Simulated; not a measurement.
# HoSi2Ir2, a composed functional: a self-consistent calculation at fixed positions

Program: an electronic-structure code (development build), plane waves with its own PAW datasets. The cell is a known structure type with other elements put in, then strained and with its atoms displaced. It was generated, and needn't be a real material.

## Input

Lengths are in Å, energies in eV and positions fractional. Keys for the starting density, mixing and convergence are left out.

```yaml
crystal:
  lattice:
    - [-0.003943, 4.013365, -0.010187]
    - [3.974223, -0.003943, -0.008558]
    - [1.99567, 2.017246, -4.920037]
  atoms:
    - { symbol: Ho, position: [0.995748, 0.07503, 0.932313] }
    - { symbol: Si, position: [0.391365, 0.343316, 0.278262] }
    - { symbol: Si, position: [0.624983, 0.638768, 0.767083] }
    - { symbol: Ir, position: [0.721925, 0.145952, 0.538336] }
    - { symbol: Ir, position: [0.36225, 0.811066, 0.460464] }
kpoints:
  mp_grid: { grid: [5, 5, 4], shift: [0.0, 0.0, 0.5] }
magnetization:
  spin_polarized: false
scf:
  occupations: { method: fermi_dirac }
  lower_state_search: "off"
hamiltonian:
  pseudopotentials: { kind: paw }
  xc: { exchange: { slater: 0.62, rpbe: 0.38 }, correlation: lyp }
basis:
  ecutwfc: 420
```

## Result

- Free energy: -35754.3561 eV per cell, -7150.8712 eV per atom (its zero depends on the PAW datasets)
- Energy extrapolated to zero smearing: -35754.0192 eV per cell
- Valence electrons: 63
- k-points at the start of the run: 50
- Spin: not polarised

Electrons near each atom are the smooth valence density's integral over a sphere (radii in Å: Ho 1.40, Si 1.40, Ir 1.40). The spheres may overlap, only waves up to 11 Å⁻¹ are summed, and the values aren't ionic charges.

| Atom | Electrons |
|---|---|
| Ho 1 | 19.17 |
| Si 2 | 4.91 |
| Si 3 | 5.10 |
| Ir 4 | 17.07 |
| Ir 5 | 16.99 |

Long-wave Fourier components of the smooth valence density, as its integral over the cell times exp(-iG·r), in electrons:

| h k l | d, Å | Re | Im |
|---|---|---|---|
| 0 0 1 | 4.911 | -11.1 | 7.13 |
| 1 0 1 | 3.722 | 16.1 | 6.05 |
| 1 0 0 | 3.708 | 2.94 | 3.25 |
| 0 1 1 | 3.689 | 6.30 | -1.39 |
| 0 1 0 | 3.679 | 23.4 | -5.54 |
| 1 -1 0 | 2.827 | -4.05 | 13.3 |
| 1 1 1 | 2.821 | 0.83 | 1.24 |
| 1 0 2 | 2.543 | 9.38 | 8.66 |
| 0 1 2 | 2.532 | 12.3 | 4.27 |
| 1 0 -1 | 2.530 | 22.0 | -7.29 |
| 0 1 -1 | 2.522 | -2.92 | -10.6 |
| 0 0 2 | 2.455 | 20.4 | 9.11 |
| 1 1 2 | 2.453 | 24.6 | 2.83 |
| 1 -1 1 | 2.450 | 20.4 | 3.55 |

This state isn't known to be the ground state.
